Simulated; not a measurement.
# Ge2Zn2Sc4, a composed functional: a self-consistent calculation at fixed positions

Program: an electronic-structure code (development build), plane waves with its own PAW datasets. The cell is a known structure type with other elements put in, then strained and with its atoms displaced. It was generated, and needn't be a real material.

## Input

Lengths are in Å, energies in eV and positions fractional. Keys for the starting density, mixing and convergence are left out.

```yaml
crystal:
  lattice:
    - [4.528802, 3.547593, 0.157922]
    - [4.460354, -3.462795, 0.241055]
    - [-0.23873, 0.061625, -5.215093]
  atoms:
    - { symbol: Ge, position: [0.788199, 0.221951, 0.739355] }
    - { symbol: Ge, position: [0.214831, 0.772317, 0.258583] }
    - { symbol: Zn, position: [0.514315, 0.492198, 0.009057] }
    - { symbol: Zn, position: [0.508412, 0.493355, 0.507653] }
    - { symbol: Sc, position: [0.307064, 0.040899, 0.740507] }
    - { symbol: Sc, position: [0.67931, 0.960276, 0.253944] }
    - { symbol: Sc, position: [0.03281, 0.316169, 0.255835] }
    - { symbol: Sc, position: [0.970831, 0.685215, 0.766127] }
kpoints:
  mp_grid: { grid: [2, 2, 3], shift: [0, 0, 0] }
magnetization:
  spin_polarized: false
scf:
  occupations: { method: fermi_dirac }
hamiltonian:
  pseudopotentials: { kind: paw }
  xc: { preset: r2scan0, exx: 0.202 }
basis:
  ecutwfc: 500
```

## Result

The hybrid ran on the mesh above. Its free energy and density were then corrected to a 3×4×4 mesh, by adding the change that an r2SCAN run showed between the two meshes.

- Free energy: -23816.0132 eV per cell, -2977.0016 eV per atom (its zero depends on the PAW datasets)
- Valence electrons: 96
- k-points at the start of the run: 8
- Spin: not polarised

Electrons near each atom are the smooth valence density's integral over a sphere (radii in Å: Ge 1.40, Zn 1.40, Sc 1.40). The spheres may overlap, only waves up to 11 Å⁻¹ are summed, and the values aren't ionic charges.

| Atom | Electrons |
|---|---|
| Ge 1 | 13.15 |
| Ge 2 | 13.08 |
| Zn 3 | 11.46 |
| Zn 4 | 11.51 |
| Sc 5 | 9.33 |
| Sc 6 | 9.32 |
| Sc 7 | 9.35 |
| Sc 8 | 9.34 |

Long-wave Fourier components of the smooth valence density, as its integral over the cell times exp(-iG·r), in electrons:

| h k l | d, Å | Re | Im |
|---|---|---|---|
| 1 0 0 | 5.577 | -4.99 | 0.96 |
| 0 1 0 | 5.465 | -7.22 | -0.94 |
| 0 0 1 | 5.198 | -1.65 | -0.16 |
| 1 1 0 | 4.480 | 23.9 | -0.58 |
| 0 1 -1 | 3.915 | -12.9 | 0.58 |
| 1 0 -1 | 3.873 | 11.0 | -0.21 |
| 1 0 1 | 3.735 | -10.0 | 1.53 |
| 0 1 1 | 3.634 | 10.6 | 1.57 |
| 1 1 -1 | 3.556 | -2.29 | 0.19 |
| 1 -1 0 | 3.504 | -6.25 | -1.68 |
| 1 1 1 | 3.252 | -0.05 | 1.23 |
| 1 -1 1 | 2.940 | 17.4 | -0.41 |
| 1 -1 -1 | 2.872 | -15.0 | -1.67 |
| 2 0 0 | 2.788 | 2.20 | -2.95 |

This state isn't known to be the ground state.
